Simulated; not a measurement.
# H8Ru2Ni4, PBE: a self-consistent calculation at fixed positions

Program: an electronic-structure code (development build), plane waves with its own PAW datasets. The cell is a slab in vacuum. It was generated, and needn't be a real material.

## Input

Lengths are in Å, energies in eV and positions fractional. Keys for the starting density, mixing and convergence are left out.

```yaml
crystal:
  lattice:
    - [5.098937, 0.0, 0.0]
    - [-0.827203, 4.905736, 0.0]
    - [0.0, 0.0, 13.819198]
  atoms:
    - { symbol: H, position: [0.274474, 0.672532, 0.291013] }
    - { symbol: H, position: [0.702243, 0.245999, 0.135607] }
    - { symbol: H, position: [0.692671, 0.252157, 0.297575] }
    - { symbol: H, position: [0.301356, 0.71657, 0.128343] }
    - { symbol: Ru, position: [0.131225, 0.875529, 0.040079] }
    - { symbol: Ru, position: [0.876767, 0.126901, 0.213623] }
    - { symbol: H, position: [0.855742, 0.650156, 0.041602] }
    - { symbol: H, position: [0.123538, 0.304556, 0.207652] }
    - { symbol: H, position: [0.643863, 0.844555, 0.204872] }
    - { symbol: H, position: [0.363158, 0.133376, 0.041237] }
    - { symbol: Ni, position: [0.658572, 0.894931, 0.033519] }
    - { symbol: Ni, position: [0.326886, 0.023402, 0.214061] }
    - { symbol: Ni, position: [0.927334, 0.621749, 0.202904] }
    - { symbol: Ni, position: [0.051125, 0.332403, 0.03602] }
kpoints:
  mp_grid: { grid: [4, 4, 1], shift: [0.0, 0.0, 0.0] }
magnetization:
  spin_polarized: false
scf:
  occupations: { method: fermi_dirac }
  lower_state_search: "off"
hamiltonian:
  pseudopotentials: { kind: paw }
  xc: pbe
basis:
  ecutwfc: 420
```

## Result

- Free energy: -35232.8783 eV per cell, -2516.6342 eV per atom (its zero depends on the PAW datasets)
- Energy extrapolated to zero smearing: -35232.6344 eV per cell
- Valence electrons: 112
- k-points at the start of the run: 10
- Spin: not polarised

Electrons near each atom are the smooth valence density's integral over a sphere (radii in Å: H 0.66, Ru 1.40, Ni 1.38). The spheres may overlap, only waves up to 11 Å⁻¹ are summed, and the values aren't ionic charges.

| Atom | Electrons |
|---|---|
| H 1 | 0.49 |
| H 2 | 0.70 |
| H 3 | 0.64 |
| H 4 | 0.62 |
| Ru 5 | 15.47 |
| Ru 6 | 15.81 |
| H 7 | 0.73 |
| H 8 | 0.87 |
| H 9 | 0.67 |
| H 10 | 0.71 |
| Ni 11 | 17.41 |
| Ni 12 | 17.47 |
| Ni 13 | 17.46 |
| Ni 14 | 17.37 |

Long-wave Fourier components of the smooth valence density, as its integral over the cell times exp(-iG·r), in electrons:

| h k l | d, Å | Re | Im |
|---|---|---|---|
| 0 0 1 | 13.819 | 65.5 | -66.7 |
| 0 0 2 | 6.910 | -0.59 | -47.2 |
| 1 0 0 | 5.028 | 30.9 | 0.92 |
| 0 1 0 | 4.906 | 27.1 | 4.30 |
| 1 0 1 | 4.725 | 20.1 | -18.5 |
| 1 0 -1 | 4.725 | 17.9 | 18.5 |
| 0 1 1 | 4.623 | 16.0 | -10.3 |
| 0 1 -1 | 4.623 | 15.3 | 21.3 |
| 0 0 3 | 4.606 | 3.90 | 4.04 |
| 1 0 2 | 4.066 | 0.55 | -16.3 |
| 1 0 -2 | 4.066 | -0.28 | 13.7 |
| 0 1 2 | 4.000 | 3.30 | -4.98 |
| 0 1 -2 | 4.000 | -3.35 | 15.1 |
| 1 -1 0 | 3.845 | -14.0 | 1.71 |

This state isn't known to be the ground state.
